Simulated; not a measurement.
# Ti2Mn2O6, a composed functional: a self-consistent calculation at fixed positions

Program: an electronic-structure code (development build), plane waves with its own PAW datasets. The cell is a known structure type with other elements put in, at an estimated volume. It was generated, and needn't be a real material.

## Input

Lengths are in Å, energies in eV and positions fractional. Keys for the starting density, mixing and convergence are left out.

```yaml
crystal:
  lattice:
    - [2.60913585, 4.51915123, 0.0]
    - [-2.60913585, 4.51915123, 0.0]
    - [0.0, -3.01276749, 4.83444085]
  atoms:
    - { symbol: Ti, position: [0.36002, 0.36002, 0.08006] }
    - { symbol: Ti, position: [0.63998, 0.63998, 0.91994] }
    - { symbol: Mn, position: [0.14758, 0.14758, 0.44274] }
    - { symbol: Mn, position: [0.85242, 0.85242, 0.55726] }
    - { symbol: O, position: [0.56283, 0.95603, 0.73179] }
    - { symbol: O, position: [0.21293, 0.56283, 0.73179] }
    - { symbol: O, position: [0.95603, 0.21293, 0.73179] }
    - { symbol: O, position: [0.43717, 0.04397, 0.26821] }
    - { symbol: O, position: [0.78707, 0.43717, 0.26821] }
    - { symbol: O, position: [0.04397, 0.78707, 0.26821] }
kpoints:
  mp_grid: { grid: [4, 4, 4], shift: [0.0, 0.0, 0.5] }
magnetization:
  spin_polarized: false
scf:
  occupations: { method: fermi_dirac, width: 0.0585 }
  lower_state_search: "off"
hamiltonian:
  pseudopotentials: { kind: paw }
  xc:
    exchange: { pbe: { weight: 1.0, kappa: 0.505, mu: 0.272 } }
    correlation: lda
basis:
  ecutwfc: 420
```

## Result

- Free energy: -16399.7318 eV per cell, -1639.9732 eV per atom (its zero depends on the PAW datasets)
- Energy extrapolated to zero smearing: -16399.6277 eV per cell
- Valence electrons: 90
- k-points at the start of the run: 12
- Spin: not polarised

Electrons near each atom are the smooth valence density's integral over a sphere (radii in Å: Ti 1.40, Mn 1.40, O 0.95). The spheres may overlap, only waves up to 11 Å⁻¹ are summed, and the values aren't ionic charges.

| Atom | Electrons |
|---|---|
| Ti 1 | 10.77 |
| Ti 2 | 10.77 |
| Mn 3 | 15.17 |
| Mn 4 | 15.17 |
| O 5 | 5.69 |
| O 6 | 5.69 |
| O 7 | 5.69 |
| O 8 | 5.69 |
| O 9 | 5.69 |
| O 10 | 5.69 |

Long-wave Fourier components of the smooth valence density, as its integral over the cell times exp(-iG·r), in electrons:

| h k l | d, Å | Re | Im |
|---|---|---|---|
| 0 0 1 | 4.834 | -10.8 | 0.00 |
| 0 1 0 | 4.315 | 6.09 | 0.00 |
| 1 0 0 | 4.315 | 6.09 | 0.00 |
| 1 1 -1 | 4.315 | 6.09 | 0.00 |
| 0 1 -1 | 3.835 | -13.2 | 0.00 |
| 1 0 -1 | 3.835 | -13.2 | 0.00 |
| 1 1 0 | 3.835 | -13.2 | 0.00 |
| 1 1 -2 | 2.828 | -27.1 | 0.00 |
| 0 1 1 | 2.828 | -27.1 | 0.00 |
| 1 0 1 | 2.828 | -27.1 | 0.00 |
| 1 2 -1 | 2.609 | 20.3 | 0.00 |
| 1 -1 0 | 2.609 | 20.3 | 0.00 |
| 2 1 -1 | 2.609 | 20.3 | 0.00 |
| 0 1 -2 | 2.441 | 0.93 | 0.00 |

This state isn't known to be the ground state.
